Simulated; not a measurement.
# PTeCa2, PBE: a self-consistent calculation at fixed positions

Program: an electronic-structure code (development build), plane waves with its own PAW datasets. The cell is a known structure type with other elements put in, at an estimated volume. It was generated, and needn't be a real material.

## Input

Lengths are in Å, energies in eV and positions fractional. Keys for the starting density, mixing and convergence are left out.

```yaml
crystal:
  lattice:
    - [2.110166, 3.654911, 0.0]
    - [-2.110166, 3.654911, 0.0]
    - [-2.110166, 1.218301, 7.131469]
  atoms:
    - { symbol: P, position: [0.5, 0.0, 0.5] }
    - { symbol: Te, position: [0.0, 0.0, 0.0] }
    - { symbol: Ca, position: [0.2313, 0.5374, 0.6939] }
    - { symbol: Ca, position: [0.7687, 0.4626, 0.3061] }
kpoints:
  mp_grid: { grid: [5, 5, 3], shift: [0.0, 0.5, 0.5] }
magnetization:
  spin_polarized: false
scf:
  occupations: { method: methfessel_paxton, width: 0.1137 }
  lower_state_search: "off"
hamiltonian:
  pseudopotentials: { kind: paw }
  xc: pbe
basis:
  ecutwfc: 420
```

## Result

- Free energy: -11373.7610 eV per cell, -2843.4402 eV per atom (its zero depends on the PAW datasets)
- Energy extrapolated to zero smearing: -11373.7613 eV per cell
- Valence electrons: 41
- k-points at the start of the run: 24
- Spin: not polarised

Electrons near each atom are the smooth valence density's integral over a sphere (radii in Å: P 1.39, Te 1.40, Ca 1.40). The spheres may overlap, only waves up to 11 Å⁻¹ are summed, and the values aren't ionic charges.

| Atom | Electrons |
|---|---|
| P 1 | 4.53 |
| Te 2 | 14.11 |
| Ca 3 | 8.50 |
| Ca 4 | 8.50 |

Long-wave Fourier components of the smooth valence density, as its integral over the cell times exp(-iG·r), in electrons:

| h k l | d, Å | Re | Im |
|---|---|---|---|
| 0 0 1 | 7.131 | 4.03 | 0.00 |
| 1 0 0 | 3.603 | 9.74 | 0.00 |
| 0 1 1 | 3.603 | 9.75 | 0.00 |
| 1 1 0 | 3.603 | 9.74 | 0.00 |
| 0 0 2 | 3.566 | 3.64 | 0.00 |
| 0 1 0 | 3.459 | 0.83 | 0.00 |
| 1 0 -1 | 3.459 | 0.83 | 0.00 |
| 1 1 1 | 3.459 | 0.83 | 0.00 |
| 1 0 1 | 3.018 | 21.3 | 0.00 |
| 0 1 2 | 3.018 | 21.3 | 0.00 |
| 1 1 -1 | 3.018 | 21.3 | 0.00 |
| 0 1 -1 | 2.779 | 13.1 | 0.00 |
| 1 0 -2 | 2.779 | 13.1 | 0.00 |
| 1 1 2 | 2.779 | 13.1 | 0.00 |

This state isn't known to be the ground state.
